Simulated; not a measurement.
# S4Na6Au2, LDA: a self-consistent calculation at fixed positions

Program: an electronic-structure code (development build), plane waves with its own PAW datasets. The cell is strained, with displaced atoms. It was generated, and needn't be a real material. It carries a charge of -1 e.

## Input

Lengths are in Å, energies in eV and positions fractional. Keys for the starting density, mixing and convergence are left out.

```yaml
crystal:
  lattice:
    - [3.850217, 2.126702, 5.497196]
    - [-3.759746, 2.089985, 5.449685]
    - [0.013438, -4.409324, 5.54972]
  atoms:
    - { symbol: S, position: [0.121888, 0.128039, 0.174899] }
    - { symbol: S, position: [0.353026, 0.350066, 0.391419] }
    - { symbol: S, position: [0.851944, 0.875566, 0.870067] }
    - { symbol: S, position: [0.641305, 0.62926, 0.650932] }
    - { symbol: Na, position: [0.959602, 0.557944, 0.243614] }
    - { symbol: Na, position: [0.230227, 0.968258, 0.561872] }
    - { symbol: Na, position: [0.515435, 0.265897, 0.937754] }
    - { symbol: Na, position: [0.987188, 0.472275, 0.747205] }
    - { symbol: Na, position: [0.762722, 0.033507, 0.452856] }
    - { symbol: Na, position: [0.465808, 0.750537, 0.055035] }
    - { symbol: Au, position: [0.013016, 0.00566, 0.006051] }
    - { symbol: Au, position: [0.491623, 0.514967, 0.487157] }
kpoints:
  mp_grid: { grid: [3, 3, 3], shift: [0.0, 0.5, 0.5] }
magnetization:
  spin_polarized: false
scf:
  occupations: { method: fermi_dirac }
  lower_state_search: "off"
hamiltonian:
  pseudopotentials: { kind: paw }
  xc: lda
total_charge: -1
basis:
  ecutwfc: 420
```

## Result

- Free energy: -38010.8833 eV per cell, -3167.5736 eV per atom (its zero depends on the PAW datasets)
- Energy extrapolated to zero smearing: -38010.8189 eV per cell
- Valence electrons: 117
- k-points at the start of the run: 14
- Spin: not polarised

Electrons near each atom are the smooth valence density's integral over a sphere (radii in Å: S 1.32, Na 1.40, Au 1.40). The spheres may overlap, only waves up to 11 Å⁻¹ are summed, and the values aren't ionic charges.

| Atom | Electrons |
|---|---|
| S 1 | 5.48 |
| S 2 | 5.47 |
| S 3 | 5.37 |
| S 4 | 5.39 |
| Na 5 | 8.34 |
| Na 6 | 8.38 |
| Na 7 | 8.34 |
| Na 8 | 8.40 |
| Na 9 | 8.38 |
| Na 10 | 8.36 |
| Au 11 | 18.11 |
| Au 12 | 18.10 |

Long-wave Fourier components of the smooth valence density, as the integral over the cell of the density times exp(-iG·r), in electrons:

| h k l | d, Å | Re | Im |
|---|---|---|---|
| 1 0 0 | 6.125 | 1.98 | -0.01 |
| 0 0 1 | 6.109 | -1.03 | -0.83 |
| 0 1 0 | 6.035 | 0.25 | 1.94 |
| 1 1 1 | 5.497 | 0.49 | -2.80 |
| 1 0 1 | 5.183 | 18.1 | -0.50 |
| 0 1 1 | 5.155 | 22.5 | -0.62 |
| 1 1 0 | 5.055 | 21.6 | -3.81 |
| 1 -1 0 | 3.805 | 26.1 | -2.02 |
| 1 0 -1 | 3.789 | 22.2 | 0.67 |
| 0 1 -1 | 3.757 | 19.4 | 0.42 |
| 1 1 2 | 3.522 | 15.1 | 3.44 |
| 2 1 1 | 3.495 | 28.5 | -1.56 |
| 1 2 1 | 3.453 | 18.8 | -3.05 |
| 1 -1 -1 | 3.236 | -5.60 | -0.18 |

This state isn't known to be the ground state.
